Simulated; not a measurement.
# La2Se6Ta2, a composed functional: a self-consistent calculation at fixed positions

Program: an electronic-structure code (development build), plane waves with its own PAW datasets. The cell is a known structure type with other elements put in, at an estimated volume. It was generated, and needn't be a real material.

## Input

Lengths are in Å, energies in eV and positions fractional. Keys for the starting density, mixing and convergence are left out.

```yaml
crystal:
  lattice:
    - [4.00636, 0.0, 0.0]
    - [2.00318, -6.457958, 0.0]
    - [0.0, 0.0, -9.79692]
  atoms:
    - { symbol: La, position: [0.74759, 0.50482, 0.75] }
    - { symbol: La, position: [0.25241, 0.49518, 0.25] }
    - { symbol: Se, position: [0.0831, 0.8338, 0.75] }
    - { symbol: Se, position: [0.9169, 0.1662, 0.25] }
    - { symbol: Ta, position: [0.0, 0.0, 0.0] }
    - { symbol: Ta, position: [0.0, 0.0, 0.5] }
    - { symbol: Se, position: [0.35719, 0.28562, 0.9393] }
    - { symbol: Se, position: [0.64281, 0.71438, 0.4393] }
    - { symbol: Se, position: [0.64281, 0.71438, 0.0607] }
    - { symbol: Se, position: [0.35719, 0.28562, 0.5607] }
kpoints:
  mp_grid: { grid: [5, 3, 2], shift: [0.5, 0.5, 0.5] }
magnetization:
  spin_polarized: false
scf:
  occupations: { method: fermi_dirac }
  lower_state_search: "off"
hamiltonian:
  pseudopotentials: { kind: paw }
  xc: { exchange: r2scan, correlation: pbesol }
basis:
  ecutwfc: 500
```

## Result

- Free energy: -65381.1960 eV per cell, -6538.1196 eV per atom (its zero depends on the PAW datasets)
- Energy extrapolated to zero smearing: -65381.0621 eV per cell
- Valence electrons: 144
- k-points at the start of the run: 8
- Spin: not polarised

Electrons near each atom are the smooth valence density's integral over a sphere (radii in Å: La 1.40, Se 1.40, Ta 1.40). The spheres may overlap, only waves up to 11 Å⁻¹ are summed, and the values aren't ionic charges.

| Atom | Electrons |
|---|---|
| La 1 | 8.14 |
| La 2 | 8.14 |
| Se 3 | 15.24 |
| Se 4 | 15.24 |
| Ta 5 | 10.82 |
| Ta 6 | 10.82 |
| Se 7 | 15.16 |
| Se 8 | 15.16 |
| Se 9 | 15.16 |
| Se 10 | 15.16 |

Long-wave Fourier components of the smooth valence density, as its integral over the cell times exp(-iG·r), in electrons:

| h k l | d, Å | Re | Im |
|---|---|---|---|
| 0 1 0 | 6.458 | 6.66 | 0.00 |
| 0 1 1 | 5.392 | -4.34 | 0.00 |
| 0 1 -1 | 5.392 | 4.34 | 0.00 |
| 0 0 2 | 4.899 | 17.3 | 0.00 |
| 0 1 2 | 3.903 | 7.14 | 0.00 |
| 0 1 -2 | 3.903 | 7.14 | 0.00 |
| 1 0 0 | 3.826 | 6.70 | 0.00 |
| 1 1 0 | 3.826 | 6.70 | 0.00 |
| 1 0 1 | 3.564 | 16.0 | 0.00 |
| 1 0 -1 | 3.564 | -16.0 | 0.00 |
| 1 1 1 | 3.564 | -16.0 | 0.00 |
| 1 1 -1 | 3.564 | 16.0 | 0.00 |
| 0 2 0 | 3.229 | -29.8 | 0.00 |
| 0 2 1 | 3.067 | -25.8 | 0.00 |

This state isn't known to be the ground state.
